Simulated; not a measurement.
# Au5ZnSe, a composed functional: a self-consistent calculation at fixed positions

Program: an electronic-structure code (development build), plane waves with its own PAW datasets. The cell is a known structure type with other elements put in, then strained and with its atoms displaced. It was generated, and needn't be a real material.

## Input

Lengths are in Å, energies in eV and positions fractional. Keys for the starting density, mixing and convergence are left out.

```yaml
crystal:
  lattice:
    - [4.346779, -0.007727, 0.056105]
    - [-0.007727, 4.259642, -0.009614]
    - [0.098541, -0.016885, 7.61124]
  atoms:
    - { symbol: Au, position: [0.494381, 0.915315, 0.712068] }
    - { symbol: Au, position: [0.01855, 0.48534, 0.726446] }
    - { symbol: Au, position: [0.501177, 0.970003, 0.26073] }
    - { symbol: Au, position: [0.024084, 0.622487, 0.256138] }
    - { symbol: Au, position: [0.022605, 0.991083, 0.027097] }
    - { symbol: Zn, position: [0.53677, 0.529893, 0.0059] }
    - { symbol: Se, position: [0.06032, 7.6e-05, 0.504543] }
kpoints:
  mp_grid: { grid: [4, 4, 3], shift: [0.5, 0.0, 0.5] }
magnetization:
  spin_polarized: false
scf:
  occupations: { method: fermi_dirac }
  lower_state_search: "off"
hamiltonian:
  pseudopotentials: { kind: paw }
  xc: { exchange: r2scan, correlation: pbe }
total_charge: -1
basis:
  ecutwfc: 500
```

## Result

- Free energy: -74593.9182 eV per cell, -10656.2740 eV per atom (its zero depends on the PAW datasets)
- Energy extrapolated to zero smearing: -74593.8850 eV per cell
- Valence electrons: 124
- k-points at the start of the run: 24
- Spin: not polarised

Electrons near each atom are the smooth valence density's integral over a sphere (radii in Å: Au 1.40, Zn 1.40, Se 1.40). The spheres may overlap, only waves up to 11 Å⁻¹ are summed, and the values aren't ionic charges.

| Atom | Electrons |
|---|---|
| Au 1 | 17.88 |
| Au 2 | 17.85 |
| Au 3 | 18.04 |
| Au 4 | 18.22 |
| Au 5 | 18.05 |
| Zn 6 | 11.11 |
| Se 7 | 15.31 |

Long-wave Fourier components of the smooth valence density, as its integral over the cell times exp(-iG·r), in electrons:

| h k l | d, Å | Re | Im |
|---|---|---|---|
| 0 0 1 | 7.609 | 5.00 | -3.56 |
| 1 0 0 | 4.346 | 17.0 | -9.05 |
| 0 1 0 | 4.260 | 20.0 | 21.9 |
| 1 0 1 | 3.816 | -5.39 | 3.83 |
| 0 0 2 | 3.805 | -18.6 | -13.6 |
| 1 0 -1 | 3.732 | -5.31 | 6.51 |
| 0 1 -1 | 3.724 | -15.9 | 7.85 |
| 0 1 1 | 3.710 | -2.34 | -6.76 |
| 1 -1 0 | 3.047 | -13.1 | -3.16 |
| 1 1 0 | 3.037 | -11.0 | -7.36 |
| 1 0 2 | 2.900 | 10.8 | -2.76 |
| 1 -1 1 | 2.850 | 2.11 | -2.41 |
| 0 1 -2 | 2.844 | 10.5 | -7.78 |
| 1 1 1 | 2.835 | 25.7 | -3.59 |

This state isn't known to be the ground state.
